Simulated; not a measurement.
# O8Sr6Sb2, a composed functional: a self-consistent calculation at fixed positions

Program: an electronic-structure code (development build), plane waves with its own PAW datasets. The cell is a known structure type with other elements put in, at an estimated volume. It was generated, and needn't be a real material.

## Input

Lengths are in Å, energies in eV and positions fractional. Keys for the starting density, mixing and convergence are left out.

```yaml
crystal:
  lattice:
    - [6.348398, 0.0, 0.0]
    - [0.0, 7.224795, 0.0]
    - [-1.971509, 0.0, 5.5984]
  atoms:
    - { symbol: O, position: [0.232, 0.342, 0.471] }
    - { symbol: O, position: [0.768, 0.342, 0.029] }
    - { symbol: O, position: [0.768, 0.658, 0.529] }
    - { symbol: O, position: [0.232, 0.658, 0.971] }
    - { symbol: Sr, position: [0.5, 0.394, 0.25] }
    - { symbol: Sr, position: [0.5, 0.606, 0.75] }
    - { symbol: Sb, position: [0.0, 0.136, 0.25] }
    - { symbol: Sb, position: [0.0, 0.864, 0.75] }
    - { symbol: O, position: [0.203, 0.103, 0.0] }
    - { symbol: O, position: [0.797, 0.103, 0.5] }
    - { symbol: O, position: [0.797, 0.897, 0.0] }
    - { symbol: O, position: [0.203, 0.897, 0.5] }
    - { symbol: Sr, position: [0.5, 0.874, 0.25] }
    - { symbol: Sr, position: [0.5, 0.126, 0.75] }
    - { symbol: Sr, position: [0.0, 0.619, 0.25] }
    - { symbol: Sr, position: [0.0, 0.381, 0.75] }
kpoints:
  mp_grid: { grid: [3, 3, 3], shift: [0.0, 0.5, 0.5] }
magnetization:
  spin_polarized: false
scf:
  occupations: { method: cold, width: 0.0172 }
  lower_state_search: "off"
hamiltonian:
  pseudopotentials: { kind: paw }
  xc: { exchange: b88, correlation: lyp }
basis:
  ecutwfc: 420
```

## Result

- Free energy: -38907.6764 eV per cell, -2431.7298 eV per atom (its zero depends on the PAW datasets)
- Energy extrapolated to zero smearing: -38907.6766 eV per cell
- Valence electrons: 138
- k-points at the start of the run: 10
- Spin: not polarised

Electrons near each atom are the smooth valence density's integral over a sphere (radii in Å: O 0.95, Sr 1.40, Sb 1.40). The spheres may overlap, only waves up to 11 Å⁻¹ are summed, and the values aren't ionic charges.

| Atom | Electrons |
|---|---|
| O 1 | 5.68 |
| O 2 | 5.68 |
| O 3 | 5.68 |
| O 4 | 5.68 |
| Sr 5 | 8.23 |
| Sr 6 | 8.23 |
| Sb 7 | 13.08 |
| Sb 8 | 13.08 |
| O 9 | 5.64 |
| O 10 | 5.64 |
| O 11 | 5.64 |
| O 12 | 5.64 |
| Sr 13 | 8.19 |
| Sr 14 | 8.19 |
| Sr 15 | 8.22 |
| Sr 16 | 8.22 |

Long-wave Fourier components of the smooth valence density, as its integral over the cell times exp(-iG·r), in electrons:

| h k l | d, Å | Re | Im |
|---|---|---|---|
| 0 1 0 | 7.225 | 9.47 | 0.00 |
| 1 0 0 | 5.988 | 18.8 | 0.00 |
| 1 1 0 | 4.610 | 9.97 | 0.00 |
| 1 -1 0 | 4.610 | 9.97 | 0.00 |
| 0 1 1 | 4.425 | -9.81 | 0.00 |
| 0 1 -1 | 4.425 | 9.81 | 0.00 |
| 1 1 -1 | 4.112 | 14.4 | 0.00 |
| 1 -1 -1 | 4.112 | -14.4 | 0.00 |
| 0 2 0 | 3.612 | -2.00 | 0.00 |
| 1 1 1 | 3.182 | -3.80 | 0.00 |
| 1 -1 1 | 3.182 | 3.80 | 0.00 |
| 1 2 0 | 3.093 | -3.30 | 0.00 |
| 1 -2 0 | 3.093 | -3.30 | 0.00 |
| 0 2 1 | 3.035 | -5.40 | 0.00 |

This state isn't known to be the ground state.
